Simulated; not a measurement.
# Si2Cu2Tm2, r2SCAN: a self-consistent calculation at fixed positions

Program: an electronic-structure code (development build), plane waves with its own PAW datasets. The cell is a known structure type with other elements put in, at an estimated volume. It was generated, and needn't be a real material.

## Input

Lengths are in Å, energies in eV and positions fractional. Keys for the starting density, mixing and convergence are left out.

```yaml
crystal:
  lattice:
    - [2.086345, 3.61365, 0.0]
    - [-2.086345, 3.61365, 0.0]
    - [0.0, 0.0, 7.112768]
  atoms:
    - { symbol: Si, position: [0.3333, 0.3334, 0.75] }
    - { symbol: Si, position: [0.6666, 0.6667, 0.25] }
    - { symbol: Cu, position: [0.3333, 0.3334, 0.25] }
    - { symbol: Cu, position: [0.6666, 0.6667, 0.75] }
    - { symbol: Tm, position: [0.0, 0.0, 0.0] }
    - { symbol: Tm, position: [0.0, 0.0, 0.5] }
kpoints:
  mp_grid: { grid: [5, 5, 3], shift: [0.0, 0.0, 0.5] }
magnetization:
  spin_polarized: false
scf:
  occupations: { method: fermi_dirac }
  lower_state_search: standard
hamiltonian:
  pseudopotentials: { kind: paw }
  xc: r2scan
basis:
  ecutwfc: 500
```

## Result

- Free energy: -40388.0220 eV per cell, -6731.3370 eV per atom (its zero depends on the PAW datasets)
- Energy extrapolated to zero smearing: -40387.7008 eV per cell
- Valence electrons: 92
- k-points at the start of the run: 18
- Spin: not polarised

Electrons near each atom are the smooth valence density's integral over a sphere (radii in Å: Si 1.40, Cu 1.40, Tm 1.40). The spheres may overlap, only waves up to 11 Å⁻¹ are summed, and the values aren't ionic charges.

| Atom | Electrons |
|---|---|
| Si 1 | 3.44 |
| Si 2 | 3.44 |
| Cu 3 | 18.80 |
| Cu 4 | 18.80 |
| Tm 5 | 20.86 |
| Tm 6 | 20.86 |

Long-wave Fourier components of the smooth valence density, as its integral over the cell times exp(-iG·r), in electrons:

| h k l | d, Å | Re | Im |
|---|---|---|---|
| 0 1 0 | 3.614 | 17.2 | 0.01 |
| 1 0 0 | 3.614 | 17.2 | -0.01 |
| 1 1 0 | 3.614 | 17.2 | 0.00 |
| 0 0 2 | 3.556 | -0.12 | 0.00 |
| 0 1 1 | 3.222 | -23.7 | 0.01 |
| 0 1 -1 | 3.222 | 23.7 | -0.01 |
| 1 0 1 | 3.222 | -23.7 | -0.01 |
| 1 0 -1 | 3.222 | 23.7 | 0.01 |
| 1 1 1 | 3.222 | 23.7 | 0.00 |
| 1 1 -1 | 3.222 | -23.7 | 0.00 |
| 0 1 2 | 2.535 | 42.2 | 0.00 |
| 0 1 -2 | 2.535 | 42.2 | 0.00 |
| 1 0 2 | 2.535 | 42.2 | 0.00 |
| 1 0 -2 | 2.535 | 42.2 | 0.00 |

This state isn't known to be the ground state.
